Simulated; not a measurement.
# HoTl3, a composed functional: a self-consistent calculation at fixed positions

Program: an electronic-structure code (development build), plane waves with its own PAW datasets. The cell matches entry 1522648 of the Crystallography Open Database, at 0.968 times its volume per atom.

## Input

Lengths are in Å, energies in eV and positions fractional. Keys for the starting density, mixing and convergence are left out.

```yaml
crystal:
  lattice:
    - [4.61560059, 0.0, 0.0]
    - [0.0, 4.61560059, 0.0]
    - [0.0, 0.0, 4.61560059]
  atoms:
    - { symbol: Ho, position: [0.0, 0.0, 0.0] }
    - { symbol: Tl, position: [0.0, 0.5, 0.5] }
    - { symbol: Tl, position: [0.5, 0.0, 0.5] }
    - { symbol: Tl, position: [0.5, 0.5, 0.0] }
kpoints:
  mp_grid: { grid: [4, 4, 4], shift: [0.0, 0.0, 0.0] }
magnetization:
  spin_polarized: false
scf:
  occupations: { method: cold, width: 0.0234 }
hamiltonian:
  pseudopotentials: { kind: paw }
  xc: { exchange: r2scan, correlation: pbe }
basis:
  ecutwfc: 500
```

## Result

- Free energy: -45697.3464 eV per cell, -11424.3366 eV per atom (its zero depends on the PAW datasets)
- Energy extrapolated to zero smearing: -45697.3442 eV per cell
- Valence electrons: 60
- k-points at the start of the run: 36 (the crystal's symmetry wasn't imposed)
- Spin: not polarised

Electrons near each atom are the smooth valence density's integral over a sphere (radii in Å: Ho 1.40, Tl 1.40). The spheres may overlap, only waves up to 11 Å⁻¹ are summed, and the values aren't ionic charges.

| Atom | Electrons |
|---|---|
| Ho 1 | 18.90 |
| Tl 2 | 11.38 |
| Tl 3 | 11.38 |
| Tl 4 | 11.38 |

Long-wave Fourier components of the smooth valence density, as its integral over the cell times exp(-iG·r), in electrons:

| h k l | d, Å | Re | Im |
|---|---|---|---|
| 0 0 1 | 4.616 | 7.21 | 0.00 |
| 0 1 0 | 4.616 | 7.21 | 0.00 |
| 1 0 0 | 4.616 | 7.21 | 0.00 |
| 0 1 1 | 3.264 | 6.64 | 0.00 |
| 0 1 -1 | 3.264 | 6.64 | 0.00 |
| 1 0 1 | 3.264 | 6.64 | 0.00 |
| 1 0 -1 | 3.264 | 6.64 | 0.00 |
| 1 1 0 | 3.264 | 6.64 | 0.00 |
| 1 -1 0 | 3.264 | 6.64 | 0.00 |
| 1 1 1 | 2.665 | 30.4 | 0.00 |
| 1 1 -1 | 2.665 | 30.4 | 0.00 |
| 1 -1 1 | 2.665 | 30.4 | 0.00 |
| 1 -1 -1 | 2.665 | 30.4 | 0.00 |
| 0 0 2 | 2.308 | 25.6 | 0.00 |

This state isn't known to be the ground state.
